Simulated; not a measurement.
# OPa, r2SCAN: a self-consistent calculation at fixed positions

Program: an electronic-structure code (development build), plane waves with its own PAW datasets. The cell matches entry 1537781 of the Crystallography Open Database, at 0.982 times its volume per atom.

## Input

Lengths are in Å, energies in eV and positions fractional. Keys for the starting density, mixing and convergence are left out.

```yaml
crystal:
  lattice:
    - [0.0, 2.446158, 2.446158]
    - [2.446158, 0.0, 2.446158]
    - [2.446158, 2.446158, 0.0]
  atoms:
    - { symbol: O, position: [0.0, 0.0, 0.0] }
    - { symbol: Pa, position: [0.5, 0.5, 0.5] }
kpoints:
  mp_grid: { grid: [6, 6, 6], shift: [0.0, 0.0, 0.0] }
magnetization:
  spin_polarized: false
scf:
  occupations: { method: fermi_dirac, width: 0.0358 }
  lower_state_search: "off"
hamiltonian:
  pseudopotentials: { kind: paw }
  xc: r2scan
basis:
  ecutwfc: 500
```

## Result

- Free energy: -14228.6636 eV per cell, -7114.3318 eV per atom (its zero depends on the PAW datasets)
- Energy extrapolated to zero smearing: -14228.6509 eV per cell
- Valence electrons: 19
- k-points at the start of the run: 16
- Spin: not polarised

Electrons near each atom are the smooth valence density's integral over a sphere (radii in Å: O 0.95, Pa 1.40). The spheres may overlap, only waves up to 11 Å⁻¹ are summed, and the values aren't ionic charges.

| Atom | Electrons |
|---|---|
| O 1 | 5.78 |
| Pa 2 | 9.93 |

Long-wave Fourier components of the smooth valence density, as its integral over the cell times exp(-iG·r), in electrons:

| h k l | d, Å | Re | Im |
|---|---|---|---|
| 0 0 1 | 2.825 | 0.04 | 0.00 |
| 0 1 0 | 2.825 | 0.04 | 0.00 |
| 1 0 0 | 2.825 | 0.04 | 0.00 |
| 1 1 1 | 2.825 | 0.04 | 0.00 |
| 0 1 1 | 2.446 | 6.78 | 0.00 |
| 1 0 1 | 2.446 | 6.78 | 0.00 |
| 1 1 0 | 2.446 | 6.78 | 0.00 |
| 0 1 -1 | 1.730 | 3.29 | 0.00 |
| 1 0 -1 | 1.730 | 3.29 | 0.00 |
| 1 1 2 | 1.730 | 3.29 | 0.00 |
| 1 -1 0 | 1.730 | 3.29 | 0.00 |
| 1 2 1 | 1.730 | 3.29 | 0.00 |
| 2 1 1 | 1.730 | 3.29 | 0.00 |
| 0 1 2 | 1.475 | 1.57 | 0.00 |

This state isn't known to be the ground state.
